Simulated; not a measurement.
# BrNC7H4, r2SCAN: a self-consistent calculation at fixed positions

Program: an electronic-structure code (development build), plane waves with its own PAW datasets. The cell is strained, with displaced atoms. It was generated, and needn't be a real material.

## Input

Lengths are in Å, energies in eV and positions fractional. Keys for the starting density, mixing and convergence are left out.

```yaml
crystal:
  lattice:
    - [4.858885, 4.354634, -0.02487]
    - [4.849352, -4.344071, -0.062468]
    - [0.126137, -0.017758, -4.192741]
  atoms:
    - { symbol: Br, position: [0.104539, 0.098868, 0.58599] }
    - { symbol: "N", position: [0.423691, 0.416739, 0.792006] }
    - { symbol: C, position: [0.665454, 0.661302, 0.061979] }
    - { symbol: C, position: [0.593901, 0.864683, 0.140192] }
    - { symbol: C, position: [0.87256, 0.583291, 0.146095] }
    - { symbol: H, position: [0.457948, 0.928678, 0.058252] }
    - { symbol: H, position: [0.931515, 0.454918, 0.057745] }
    - { symbol: C, position: [0.715714, 0.999873, 0.311976] }
    - { symbol: C, position: [0.007035, 0.716151, 0.303738] }
    - { symbol: H, position: [0.654487, 0.163755, 0.372657] }
    - { symbol: H, position: [0.166194, 0.652638, 0.364281] }
    - { symbol: C, position: [0.922766, 0.927714, 0.378395] }
    - { symbol: C, position: [0.528578, 0.542674, 0.908396] }
kpoints:
  mp_grid: { grid: [3, 3, 4], shift: [0.0, 0.0, 0.0] }
magnetization:
  spin_polarized: false
scf:
  occupations: { method: fermi_dirac, width: 0.021 }
  lower_state_search: "off"
hamiltonian:
  pseudopotentials: { kind: paw }
  xc: r2scan
basis:
  ecutwfc: 500
```

## Result

- Free energy: -5000.3145 eV per cell, -384.6396 eV per atom (its zero depends on the PAW datasets)
- Energy extrapolated to zero smearing: -5000.3145 eV per cell
- Valence electrons: 44
- k-points at the start of the run: 19
- Spin: not polarised

Electrons near each atom are the smooth valence density's integral over a sphere (radii in Å: Br 1.40, N 1.02, C 1.06, H 0.66). The spheres may overlap, only waves up to 11 Å⁻¹ are summed, and the values aren't ionic charges.

| Atom | Electrons |
|---|---|
| Br 1 | 6.15 |
| N 2 | 5.05 |
| C 3 | 4.76 |
| C 4 | 4.63 |
| C 5 | 4.59 |
| H 6 | 0.99 |
| H 7 | 1.05 |
| C 8 | 4.48 |
| C 9 | 4.39 |
| H 10 | 0.81 |
| H 11 | 0.84 |
| C 12 | 4.31 |
| C 13 | 4.63 |

Long-wave Fourier components of the smooth valence density, as its integral over the cell times exp(-iG·r), in electrons:

| h k l | d, Å | Re | Im |
|---|---|---|---|
| 1 0 0 | 6.484 | 0.58 | 7.50 |
| 0 1 0 | 6.468 | 0.58 | 7.72 |
| 1 1 0 | 4.851 | -1.10 | 2.36 |
| 1 -1 0 | 4.349 | 12.0 | 0.08 |
| 0 0 1 | 4.191 | 2.34 | -7.28 |
| 0 1 1 | 3.571 | -0.28 | -0.91 |
| 1 0 1 | 3.552 | -0.02 | -1.54 |
| 1 0 -1 | 3.489 | -18.3 | 10.1 |
| 0 1 -1 | 3.466 | -18.5 | 9.84 |
| 2 0 0 | 3.242 | 6.82 | -2.59 |
| 1 1 1 | 3.235 | -0.69 | 2.68 |
| 0 2 0 | 3.234 | 6.88 | -2.47 |
| 1 1 -1 | 3.112 | -7.90 | -12.2 |
| 2 1 0 | 3.034 | -1.67 | -4.07 |

This state isn't known to be the ground state.
